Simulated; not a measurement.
# Pb2Se2Te, PBE: a self-consistent calculation at fixed positions

Program: an electronic-structure code (development build), plane waves with its own PAW datasets. The cell is a known structure type with other elements put in, at an estimated volume. It was generated, and needn't be a real material.

## Input

Lengths are in Å, energies in eV and positions fractional. Keys for the starting density, mixing and convergence are left out.

```yaml
crystal:
  lattice:
    - [4.212641, 0.0, 0.0]
    - [-2.10632, 3.64826, 0.0]
    - [-2.10632, 1.216087, 9.781151]
  atoms:
    - { symbol: Pb, position: [0.39806, 0.60194, 0.19418] }
    - { symbol: Pb, position: [0.60194, 0.39806, 0.80582] }
    - { symbol: Se, position: [0.2116, 0.7884, 0.6348] }
    - { symbol: Se, position: [0.7884, 0.2116, 0.3652] }
    - { symbol: Te, position: [0.0, 0.0, 0.0] }
kpoints:
  mp_grid: { grid: [5, 5, 2], shift: [0.5, 0.5, 0.5] }
magnetization:
  spin_polarized: false
scf:
  occupations: { method: fermi_dirac }
  lower_state_search: "off"
hamiltonian:
  pseudopotentials: { kind: paw }
  xc: pbe
basis:
  ecutwfc: 420
```

## Result

- Free energy: -41731.6094 eV per cell, -8346.3219 eV per atom (its zero depends on the PAW datasets)
- Energy extrapolated to zero smearing: -41731.5518 eV per cell
- Valence electrons: 76
- k-points at the start of the run: 15
- Spin: not polarised

Electrons near each atom are the smooth valence density's integral over a sphere (radii in Å: Pb 1.40, Se 1.40, Te 1.40). The spheres may overlap, only waves up to 11 Å⁻¹ are summed, and the values aren't ionic charges.

| Atom | Electrons |
|---|---|
| Pb 1 | 11.92 |
| Pb 2 | 11.92 |
| Se 3 | 14.77 |
| Se 4 | 14.77 |
| Te 5 | 14.19 |

Long-wave Fourier components of the smooth valence density, as its integral over the cell times exp(-iG·r), in electrons:

| h k l | d, Å | Re | Im |
|---|---|---|---|
| 0 0 1 | 9.781 | 3.62 | 0.00 |
| 0 0 2 | 4.891 | -6.84 | 0.00 |
| 0 1 0 | 3.620 | 2.50 | 0.00 |
| 1 -1 -1 | 3.620 | 2.50 | 0.00 |
| 1 0 0 | 3.620 | 2.50 | 0.00 |
| 0 1 1 | 3.540 | -5.56 | 0.00 |
| 1 -1 0 | 3.540 | -5.57 | 0.00 |
| 1 0 -1 | 3.540 | -5.56 | 0.00 |
| 0 1 -1 | 3.267 | 9.61 | 0.00 |
| 1 -1 -2 | 3.267 | 9.59 | 0.00 |
| 1 0 1 | 3.267 | 9.61 | 0.00 |
| 0 0 3 | 3.260 | 14.9 | 0.00 |
| 0 1 2 | 3.098 | 45.7 | 0.00 |
| 1 0 -2 | 3.098 | 45.7 | 0.00 |

This state isn't known to be the ground state.
